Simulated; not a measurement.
# Pr2CuO4, a composed functional: a self-consistent calculation at fixed positions

Program: an electronic-structure code (development build), plane waves with its own PAW datasets. The cell matches entry 1552368 of the Crystallography Open Database, at 0.999 times its volume per atom.

## Input

Lengths are in Å, energies in eV and positions fractional. Keys for the starting density, mixing and convergence are left out.

```yaml
crystal:
  lattice:
    - [-1.98021504, 1.98021504, 6.11657539]
    - [1.98021504, -1.98021504, 6.11657539]
    - [1.98021504, 1.98021504, -6.11657539]
  atoms:
    - { symbol: Pr, position: [0.3518, 0.3518, 0.0] }
    - { symbol: Pr, position: [0.6482, 0.6482, 0.0] }
    - { symbol: Cu, position: [0.0, 0.0, 0.0] }
    - { symbol: O, position: [0.5, 0.0, 0.5] }
    - { symbol: O, position: [0.0, 0.5, 0.5] }
    - { symbol: O, position: [0.75, 0.25, 0.5] }
    - { symbol: O, position: [0.25, 0.75, 0.5] }
kpoints:
  mp_grid: { grid: [5, 5, 6], shift: [0.5, 0.5, 0.5] }
magnetization:
  spin_polarized: false
scf:
  occupations: { method: gaussian, width: 0.119 }
  lower_state_search: "off"
hamiltonian:
  pseudopotentials: { kind: paw }
  xc: { exchange: { rpbe: 0.8, rpw86: 0.2 }, correlation: pbe }
basis:
  ecutwfc: 420
```

## Result

- Free energy: -22830.6048 eV per cell, -3261.5150 eV per atom (its zero depends on the PAW datasets)
- Energy extrapolated to zero smearing: -22830.4893 eV per cell
- Valence electrons: 69
- k-points at the start of the run: 45
- Spin: not polarised

Electrons near each atom are the smooth valence density's integral over a sphere (radii in Å: Pr 1.40, Cu 1.40, O 0.95). The spheres may overlap, only waves up to 11 Å⁻¹ are summed, and the values aren't ionic charges.

| Atom | Electrons |
|---|---|
| Pr 1 | 10.45 |
| Pr 2 | 10.45 |
| Cu 3 | 19.01 |
| O 4 | 5.65 |
| O 5 | 5.65 |
| O 6 | 5.72 |
| O 7 | 5.72 |

Long-wave Fourier components of the smooth valence density, as its integral over the cell times exp(-iG·r), in electrons:

| h k l | d, Å | Re | Im |
|---|---|---|---|
| 1 1 -1 | 6.117 | 11.7 | 0.00 |
| 0 1 -1 | 3.768 | 7.02 | 0.00 |
| 0 1 0 | 3.768 | 7.02 | 0.00 |
| 1 0 0 | 3.768 | 7.02 | 0.00 |
| 1 0 -1 | 3.768 | 7.02 | 0.00 |
| 2 2 -2 | 3.058 | 23.3 | 0.00 |
| 1 2 -1 | 2.841 | 23.9 | 0.00 |
| 1 2 -2 | 2.841 | 23.9 | 0.00 |
| 2 1 -1 | 2.841 | 23.9 | 0.00 |
| 2 1 -2 | 2.841 | 23.9 | 0.00 |
| 0 0 1 | 2.800 | 6.89 | 0.00 |
| 1 -1 0 | 2.800 | 6.89 | 0.00 |
| 1 1 0 | 2.546 | 11.0 | 0.00 |
| 0 2 -1 | 2.546 | 11.0 | 0.00 |

This state isn't known to be the ground state.
